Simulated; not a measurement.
# Te2Pd2O6CaMg2Sb2, a composed functional: a self-consistent calculation at fixed positions

Program: an electronic-structure code (development build), plane waves with its own PAW datasets. The cell is a stack of two films. It was generated, and needn't be a real material.

## Input

Lengths are in Å, energies in eV and positions fractional. Keys for the starting density, mixing and convergence are left out.

```yaml
crystal:
  lattice:
    - [7.290254, -0.002107, 0.009884]
    - [-0.001627, 5.603538, 0.001464]
    - [0.01167, 0.002238, 8.607086]
  atoms:
    - { symbol: Te, position: [0.620562, 0.130627, 0.209095] }
    - { symbol: Te, position: [0.108402, 0.480203, 0.146538] }
    - { symbol: Pd, position: [0.36022, 0.769357, 0.438287] }
    - { symbol: Pd, position: [0.870996, 0.773191, 0.43817] }
    - { symbol: O, position: [0.398074, 0.106518, 0.073909] }
    - { symbol: O, position: [0.903739, 0.507918, 0.288236] }
    - { symbol: O, position: [0.320188, 0.502886, 0.282552] }
    - { symbol: O, position: [0.826082, 0.103469, 0.080967] }
    - { symbol: O, position: [0.620024, 0.8456, 0.297561] }
    - { symbol: O, position: [0.120395, 0.759438, 0.07907] }
    - { symbol: Ca, position: [0.564506, 0.010064, 0.606369] }
    - { symbol: Mg, position: [0.195203, 0.517906, 0.746099] }
    - { symbol: Mg, position: [0.939081, 0.021737, 0.890221] }
    - { symbol: Sb, position: [0.821318, 0.526117, 0.743745] }
    - { symbol: Sb, position: [0.327001, 0.032081, 0.887498] }
kpoints:
  mp_grid: { grid: [3, 3, 2], shift: [0.0, 0.0, 0.0] }
magnetization:
  spin_polarized: false
scf:
  occupations: { method: fermi_dirac }
  lower_state_search: "off"
hamiltonian:
  pseudopotentials: { kind: paw }
  xc: { exchange: { b88: 0.6, pbe: 0.4 }, correlation: pbe }
total_charge: 1
basis:
  ecutwfc: 420
```

## Result

- Free energy: -50020.1353 eV per cell, -3334.6757 eV per atom (its zero depends on the PAW datasets)
- Energy extrapolated to zero smearing: -50019.9795 eV per cell
- Valence electrons: 163
- k-points at the start of the run: 10
- Spin: not polarised

Electrons near each atom are the smooth valence density's integral over a sphere (radii in Å: Te 1.40, Pd 1.40, O 0.95, Ca 1.40, Mg 1.40, Sb 1.40). The spheres may overlap, only waves up to 11 Å⁻¹ are summed, and the values aren't ionic charges.

| Atom | Electrons |
|---|---|
| Te 1 | 14.80 |
| Te 2 | 15.14 |
| Pd 3 | 17.17 |
| Pd 4 | 17.10 |
| O 5 | 5.87 |
| O 6 | 5.64 |
| O 7 | 5.63 |
| O 8 | 5.73 |
| O 9 | 5.75 |
| O 10 | 5.86 |
| Ca 11 | 8.53 |
| Mg 12 | 8.71 |
| Mg 13 | 9.06 |
| Sb 14 | 12.99 |
| Sb 15 | 13.66 |

Long-wave Fourier components of the smooth valence density, as its integral over the cell times exp(-iG·r), in electrons:

| h k l | d, Å | Re | Im |
|---|---|---|---|
| 0 0 1 | 8.607 | 2.21 | -20.2 |
| 1 0 0 | 7.290 | 5.16 | -1.71 |
| 0 1 0 | 5.604 | 8.88 | 22.5 |
| 1 0 1 | 5.570 | 15.5 | -7.01 |
| 1 0 -1 | 5.556 | 10.0 | -20.0 |
| 0 1 1 | 4.697 | 15.2 | -34.3 |
| 0 1 -1 | 4.695 | 5.39 | -36.5 |
| 1 -1 0 | 4.444 | -37.0 | 2.07 |
| 1 1 0 | 4.441 | -27.1 | 20.6 |
| 0 0 2 | 4.303 | -12.4 | 8.12 |
| 1 -1 1 | 3.951 | 13.0 | 6.24 |
| 1 1 1 | 3.950 | 26.9 | 4.53 |
| 1 -1 -1 | 3.947 | -19.8 | -18.9 |
| 1 1 -1 | 3.944 | -18.9 | 3.23 |

This state isn't known to be the ground state.
